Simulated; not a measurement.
# Cu5Hg7Mn2, PBE: a self-consistent calculation at fixed positions

Program: an electronic-structure code (development build), plane waves with its own PAW datasets. The cell is a stack of two films. It was generated, and needn't be a real material.

## Input

Lengths are in Å, energies in eV and positions fractional. Keys for the starting density, mixing and convergence are left out.

```yaml
crystal:
  lattice:
    - [3.316097, -0.078061, -0.039912]
    - [-0.078061, 3.32146, -0.028481]
    - [-0.289562, -0.206628, 23.673251]
  atoms:
    - { symbol: Cu, position: [0.425789, 0.27614, 0.098488] }
    - { symbol: Cu, position: [0.450819, 0.264409, 0.238772] }
    - { symbol: Cu, position: [0.4238, 0.272993, 0.381008] }
    - { symbol: Cu, position: [0.427414, 0.255149, 0.513544] }
    - { symbol: Cu, position: [0.415822, 0.282111, 0.651822] }
    - { symbol: Hg, position: [0.923491, 0.780034, 0.036968] }
    - { symbol: Hg, position: [0.91804, 0.753543, 0.169507] }
    - { symbol: Hg, position: [0.917852, 0.773947, 0.307846] }
    - { symbol: Hg, position: [0.931705, 0.787012, 0.444955] }
    - { symbol: Hg, position: [0.924525, 0.779811, 0.576422] }
    - { symbol: Hg, position: [0.080163, 0.989067, 0.804708] }
    - { symbol: Hg, position: [0.094626, 0.974626, 0.949506] }
    - { symbol: Mn, position: [0.577604, 0.457164, 0.739381] }
    - { symbol: Mn, position: [0.555697, 0.467383, 0.876899] }
kpoints:
  mp_grid: { grid: [5, 5, 1], shift: [0.5, 0.5, 0.0] }
magnetization:
  spin_polarized: false
scf:
  occupations: { method: fermi_dirac }
  lower_state_search: "off"
hamiltonian:
  pseudopotentials: { kind: paw }
  xc: pbe
basis:
  ecutwfc: 420
```

## Result

- Free energy: -137607.9568 eV per cell, -9829.1398 eV per atom (its zero depends on the PAW datasets)
- Energy extrapolated to zero smearing: -137607.6872 eV per cell
- Valence electrons: 265
- k-points at the start of the run: 13
- Spin: not polarised

Electrons near each atom are the smooth valence density's integral over a sphere (radii in Å: Cu 1.40, Hg 1.40, Mn 1.40). The spheres may overlap, only waves up to 11 Å⁻¹ are summed, and the values aren't ionic charges.

| Atom | Electrons |
|---|---|
| Cu 1 | 18.34 |
| Cu 2 | 18.26 |
| Cu 3 | 18.29 |
| Cu 4 | 18.34 |
| Cu 5 | 18.32 |
| Hg 6 | 18.92 |
| Hg 7 | 18.56 |
| Hg 8 | 18.55 |
| Hg 9 | 18.61 |
| Hg 10 | 18.57 |
| Hg 11 | 18.65 |
| Hg 12 | 18.89 |
| Mn 13 | 14.21 |
| Mn 14 | 14.10 |

Long-wave Fourier components of the smooth valence density, as its integral over the cell times exp(-iG·r), in electrons:

| h k l | d, Å | Re | Im |
|---|---|---|---|
| 0 0 1 | 23.665 | -6.11 | -13.5 |
| 0 0 2 | 11.833 | 6.28 | -1.71 |
| 0 0 3 | 7.888 | -9.36 | -2.14 |
| 0 0 4 | 5.916 | -1.21 | -9.33 |
| 0 0 5 | 4.733 | 3.38 | -2.33 |
| 0 0 6 | 3.944 | -9.32 | 3.10 |
| 0 0 7 | 3.381 | -16.7 | 8.58 |
| 0 1 0 | 3.318 | 6.37 | -10.8 |
| 1 0 0 | 3.313 | -5.61 | -6.66 |
| 0 1 -1 | 3.294 | 0.67 | 15.0 |
| 1 0 -1 | 3.292 | 11.0 | 4.70 |
| 0 1 1 | 3.278 | 16.4 | 10.8 |
| 1 0 1 | 3.269 | 24.3 | -5.61 |
| 1 0 -2 | 3.211 | 18.2 | -14.8 |

This state isn't known to be the ground state.
